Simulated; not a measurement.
# Th, r2SCAN with spin-orbit coupling: a self-consistent calculation at fixed positions

Program: an electronic-structure code (development build), plane waves with its own PAW datasets. The cell is a known structure type with other elements put in, at an estimated volume. It was generated, and needn't be a real material.

## Input

Lengths are in Å, energies in eV and positions fractional. Keys for the starting density, mixing and convergence are left out.

```yaml
crystal:
  lattice:
    - [0.0, 2.563904, 2.563904]
    - [2.563904, 0.0, 2.563904]
    - [2.563904, 2.563904, 0.0]
  atoms:
    - { symbol: Th, position: [0.0, 0.0, 0.0] }
kpoints:
  mp_grid: { grid: [6, 6, 6], shift: [0.0, 0.0, 0.0] }
magnetization:
  noncollinear: true
  spin_orbit: true
scf:
  occupations: { method: fermi_dirac }
hamiltonian:
  pseudopotentials: { kind: paw_fr }
  xc: r2scan
basis:
  ecutwfc: 500
```

## Result

- Free energy: -13213.4593 eV per cell, -13213.4593 eV per atom (its zero depends on the PAW datasets)
- Energy extrapolated to zero smearing: -13213.4417 eV per cell
- Valence electrons: 12
- k-points at the start of the run: 16
- Spin: spinor wavefunctions, with every site's spin moment under 0.01 μB

Electrons near each atom are the smooth valence density's integral over a sphere (radii in Å: Th 1.40). The spheres may overlap, only waves up to 11 Å⁻¹ are summed, and the values aren't ionic charges.

| Atom | Electrons |
|---|---|
| Th 1 | 8.55 |

Long-wave Fourier components of the smooth valence density, as its integral over the cell times exp(-iG·r), in electrons:

| h k l | d, Å | Re | Im |
|---|---|---|---|
| 0 1 0 | 2.961 | 3.61 | 0.00 |
| 1 0 0 | 2.961 | 3.61 | 0.00 |
| 1 1 1 | 2.961 | 3.61 | 0.00 |
| 0 0 1 | 2.961 | 3.61 | 0.00 |
| 0 1 1 | 2.564 | 2.55 | 0.00 |
| 1 0 1 | 2.564 | 2.55 | 0.00 |
| 1 1 0 | 2.564 | 2.55 | 0.00 |
| 1 1 2 | 1.813 | 0.61 | 0.00 |
| 1 -1 0 | 1.813 | 0.61 | 0.00 |
| 0 1 -1 | 1.813 | 0.61 | 0.00 |
| 1 0 -1 | 1.813 | 0.61 | 0.00 |
| 1 2 1 | 1.813 | 0.61 | 0.00 |
| 2 1 1 | 1.813 | 0.61 | 0.00 |
| 0 1 2 | 1.546 | -0.10 | 0.00 |

This state isn't known to be the ground state.
